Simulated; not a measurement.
# K2Mo2S8Ag4, r2SCAN: a self-consistent calculation at fixed positions

Program: an electronic-structure code (development build), plane waves with its own PAW datasets. The cell is a known structure type with other elements put in, at an estimated volume. It was generated, and needn't be a real material.

## Input

Lengths are in Å, energies in eV and positions fractional. Keys for the starting density, mixing and convergence are left out.

```yaml
crystal:
  lattice:
    - [-7.517355, 0.0, 0.0]
    - [0.0, 0.0, 5.528795]
    - [0.0, 9.236831, 2.764398]
  atoms:
    - { symbol: K, position: [0.75, 0.4585, 0.362] }
    - { symbol: K, position: [0.25, 0.8205, 0.638] }
    - { symbol: Mo, position: [0.75, 0.9982, 0.77926] }
    - { symbol: Mo, position: [0.25, 0.77746, 0.22074] }
    - { symbol: S, position: [0.75, 0.64814, 0.99196] }
    - { symbol: S, position: [0.25, 0.6401, 0.00804] }
    - { symbol: Ag, position: [0.75, 0.47267, 0.78263] }
    - { symbol: Ag, position: [0.25, 0.2553, 0.21737] }
    - { symbol: S, position: [0.00575, 0.24472, 0.782] }
    - { symbol: S, position: [0.99425, 0.02672, 0.218] }
    - { symbol: S, position: [0.49425, 0.24472, 0.782] }
    - { symbol: S, position: [0.50575, 0.02672, 0.218] }
    - { symbol: Ag, position: [0.0, 0.91155, 0.0] }
    - { symbol: Ag, position: [0.5, 0.91155, 0.0] }
    - { symbol: S, position: [0.75, 0.85879, 0.57522] }
    - { symbol: S, position: [0.25, 0.43401, 0.42478] }
kpoints:
  mp_grid: { grid: [3, 4, 2], shift: [0.5, 0.5, 0.5] }
magnetization:
  spin_polarized: false
scf:
  occupations: { method: fermi_dirac }
  lower_state_search: "off"
hamiltonian:
  pseudopotentials: { kind: paw }
  xc: r2scan
basis:
  ecutwfc: 500
```

## Result

- Free energy: -50689.3037 eV per cell, -3168.0815 eV per atom (its zero depends on the PAW datasets)
- Energy extrapolated to zero smearing: -50689.1186 eV per cell
- Valence electrons: 170
- k-points at the start of the run: 8
- Spin: not polarised

Electrons near each atom are the smooth valence density's integral over a sphere (radii in Å: K 1.40, Mo 1.40, S 1.32, Ag 1.40). The spheres may overlap, only waves up to 11 Å⁻¹ are summed, and the values aren't ionic charges.

| Atom | Electrons |
|---|---|
| K 1 | 7.79 |
| K 2 | 7.79 |
| Mo 3 | 12.85 |
| Mo 4 | 12.85 |
| S 5 | 5.52 |
| S 6 | 5.52 |
| Ag 7 | 18.49 |
| Ag 8 | 18.49 |
| S 9 | 5.50 |
| S 10 | 5.50 |
| S 11 | 5.50 |
| S 12 | 5.50 |
| Ag 13 | 18.47 |
| Ag 14 | 18.47 |
| S 15 | 5.35 |
| S 16 | 5.35 |

Long-wave Fourier components of the smooth valence density, as its integral over the cell times exp(-iG·r), in electrons:

| h k l | d, Å | Re | Im |
|---|---|---|---|
| 0 0 1 | 9.237 | 43.1 | 0.00 |
| 1 0 1 | 5.830 | -48.9 | 0.00 |
| 1 0 -1 | 5.830 | 48.9 | 0.00 |
| 0 1 0 | 5.297 | 23.0 | 12.0 |
| 0 1 1 | 5.297 | 23.0 | 12.0 |
| 0 0 2 | 4.618 | -21.3 | 0.00 |
| 1 1 0 | 4.330 | -0.55 | -8.37 |
| 1 1 1 | 4.330 | 0.55 | 8.37 |
| 1 -1 0 | 4.330 | 0.55 | -8.37 |
| 1 -1 -1 | 4.330 | -0.55 | 8.37 |
| 0 1 2 | 4.114 | 28.4 | 18.2 |
| 0 1 -1 | 4.114 | 28.4 | 18.2 |
| 1 0 2 | 3.935 | -25.2 | 0.00 |
| 1 0 -2 | 3.935 | 25.2 | 0.00 |

This state isn't known to be the ground state.
